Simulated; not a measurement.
# Zr3SbN4Br4, PBE: a self-consistent calculation at fixed positions

Program: an electronic-structure code (development build), plane waves with its own PAW datasets. The cell is a crystal's, with a point defect. It was generated, and needn't be a real material.

## Input

Lengths are in Å, energies in eV and positions fractional. Keys for the starting density, mixing and convergence are left out.

```yaml
crystal:
  lattice:
    - [4.163871, 3.922124, -0.051688]
    - [-3.921331, 3.643348, -0.05112]
    - [-0.0006, -0.1249, 8.738232]
  atoms:
    - { symbol: Zr, position: [0.239377, 0.254887, 0.094177] }
    - { symbol: Sb, position: [0.749918, 0.741191, 0.097851] }
    - { symbol: Zr, position: [0.755444, 0.252958, 0.907945] }
    - { symbol: Zr, position: [0.245943, 0.754492, 0.897594] }
    - { symbol: "N", position: [0.005075, 0.003431, 0.963235] }
    - { symbol: "N", position: [0.505313, 0.492141, 0.968068] }
    - { symbol: "N", position: [0.49826, 0.000393, 0.034382] }
    - { symbol: "N", position: [0.989759, 0.50775, 0.033041] }
    - { symbol: Br, position: [0.995847, 0.990212, 0.34745] }
    - { symbol: Br, position: [0.502829, 0.518988, 0.345262] }
    - { symbol: Br, position: [0.497967, 0.993396, 0.644623] }
    - { symbol: Br, position: [0.996921, 0.5081, 0.654494] }
kpoints:
  mp_grid: { grid: [3, 4, 2], shift: [0.5, 0.0, 0.0] }
magnetization:
  spin_polarized: false
scf:
  occupations: { method: fermi_dirac }
  lower_state_search: "off"
hamiltonian:
  pseudopotentials: { kind: paw }
  xc: pbe
basis:
  ecutwfc: 420
```

## Result

- Free energy: -31717.1084 eV per cell, -2643.0924 eV per atom (its zero depends on the PAW datasets)
- Energy extrapolated to zero smearing: -31717.0723 eV per cell
- Valence electrons: 99
- k-points at the start of the run: 14
- Spin: not polarised

Electrons near each atom are the smooth valence density's integral over a sphere (radii in Å: Zr 1.40, Sb 1.40, N 1.02, Br 1.40). The spheres may overlap, only waves up to 11 Å⁻¹ are summed, and the values aren't ionic charges.

| Atom | Electrons |
|---|---|
| Zr 1 | 10.22 |
| Sb 2 | 13.30 |
| Zr 3 | 10.32 |
| Zr 4 | 10.17 |
| N 5 | 5.05 |
| N 6 | 5.02 |
| N 7 | 4.95 |
| N 8 | 5.09 |
| Br 9 | 6.02 |
| Br 10 | 6.03 |
| Br 11 | 6.04 |
| Br 12 | 6.06 |

Long-wave Fourier components of the smooth valence density, as its integral over the cell times exp(-iG·r), in electrons:

| h k l | d, Å | Re | Im |
|---|---|---|---|
| 0 0 1 | 8.736 | 41.8 | -1.76 |
| 1 0 0 | 5.707 | 1.11 | 3.56 |
| 0 1 0 | 5.340 | -0.79 | 4.32 |
| 1 0 -1 | 4.822 | -1.53 | 2.37 |
| 1 0 1 | 4.734 | 3.63 | 3.11 |
| 0 1 -1 | 4.598 | -2.93 | 0.64 |
| 0 1 1 | 4.515 | 0.93 | 1.62 |
| 0 0 2 | 4.368 | 21.9 | -2.87 |
| 1 -1 0 | 4.036 | 2.92 | -0.95 |
| 1 1 0 | 3.775 | -3.02 | -1.78 |
| 1 -1 1 | 3.666 | 3.21 | -28.1 |
| 1 -1 -1 | 3.662 | 2.08 | 26.0 |
| 1 0 -2 | 3.503 | -3.23 | 1.14 |
| 1 1 -1 | 3.501 | -1.94 | -9.58 |

This state isn't known to be the ground state.
